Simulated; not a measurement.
# S6La6B2C2, r2SCAN: a self-consistent calculation at fixed positions

Program: an electronic-structure code (development build), plane waves with its own PAW datasets. The cell is a known structure type with other elements put in, at an estimated volume, with no exact symmetry. It was generated, and needn't be a real material.

## Input

Lengths are in Å, energies in eV and positions fractional. Keys for the starting density, mixing and convergence are left out.

```yaml
crystal:
  lattice:
    - [7.59469235, 0.06242642, 0.02331497]
    - [0.02954254, 3.92039053, 0.00634258]
    - [-1.93698192, 0.00199588, 10.4292893]
  atoms:
    - { symbol: S, position: [0.653548, 0.683835, 0.616878] }
    - { symbol: S, position: [0.326943, 0.198183, 0.409085] }
    - { symbol: La, position: [0.278255, 0.717795, 0.586662] }
    - { symbol: La, position: [0.698144, 0.212322, 0.398157] }
    - { symbol: S, position: [0.097925, 0.232354, 0.129347] }
    - { symbol: S, position: [0.909979, 0.780865, 0.892794] }
    - { symbol: La, position: [0.597647, 0.294297, 0.781209] }
    - { symbol: La, position: [0.399235, 0.77557, 0.180828] }
    - { symbol: S, position: [0.022926, 0.277427, 0.62585] }
    - { symbol: S, position: [0.947277, 0.811508, 0.368751] }
    - { symbol: La, position: [0.20995, 0.231386, 0.905425] }
    - { symbol: La, position: [0.781367, 0.749003, 0.115835] }
    - { symbol: B, position: [0.538376, 0.246045, 0.026356] }
    - { symbol: B, position: [0.465581, 0.740772, 0.955347] }
    - { symbol: C, position: [0.392927, 0.743467, 0.828371] }
    - { symbol: C, position: [0.597186, 0.272392, 0.182983] }
kpoints:
  mp_grid: { grid: [3, 5, 2], shift: [0.5, 0.5, 0.5] }
magnetization:
  spin_polarized: false
scf:
  occupations: { method: fermi_dirac }
  lower_state_search: "off"
hamiltonian:
  pseudopotentials: { kind: paw }
  xc: r2scan
basis:
  ecutwfc: 500
```

## Result

- Free energy: -43856.2906 eV per cell, -2741.0182 eV per atom (its zero depends on the PAW datasets)
- Energy extrapolated to zero smearing: -43856.2110 eV per cell
- Valence electrons: 116
- k-points at the start of the run: 15
- Spin: not polarised

Electrons near each atom are the smooth valence density's integral over a sphere (radii in Å: S 1.32, La 1.40, B 1.15, C 1.06). The spheres may overlap, only waves up to 11 Å⁻¹ are summed, and the values aren't ionic charges.

| Atom | Electrons |
|---|---|
| S 1 | 5.57 |
| S 2 | 5.41 |
| La 3 | 8.34 |
| La 4 | 8.45 |
| S 5 | 5.41 |
| S 6 | 5.38 |
| La 7 | 8.45 |
| La 8 | 8.42 |
| S 9 | 5.32 |
| S 10 | 5.45 |
| La 11 | 8.38 |
| La 12 | 8.40 |
| B 13 | 3.03 |
| B 14 | 3.61 |
| C 15 | 4.21 |
| C 16 | 4.05 |

Long-wave Fourier components of the smooth valence density, as its integral over the cell times exp(-iG·r), in electrons:

| h k l | d, Å | Re | Im |
|---|---|---|---|
| 0 0 1 | 10.435 | 5.69 | -0.87 |
| 1 0 0 | 7.471 | -12.6 | -0.04 |
| 1 0 -1 | 6.668 | -8.55 | -0.32 |
| 1 0 1 | 5.616 | 4.57 | -1.57 |
| 0 0 2 | 5.218 | 0.21 | -2.57 |
| 1 0 -2 | 4.691 | 7.14 | -5.99 |
| 1 0 2 | 3.957 | 6.12 | -3.09 |
| 0 1 0 | 3.920 | 1.17 | -0.18 |
| 2 0 -1 | 3.736 | -0.55 | -0.39 |
| 2 0 0 | 3.735 | -5.02 | -1.23 |
| 0 1 1 | 3.674 | 1.20 | -4.27 |
| 0 1 -1 | 3.666 | 0.13 | 7.51 |
| 1 1 0 | 3.494 | 1.72 | -1.35 |
| 0 0 3 | 3.478 | -8.94 | -0.22 |

This state isn't known to be the ground state.
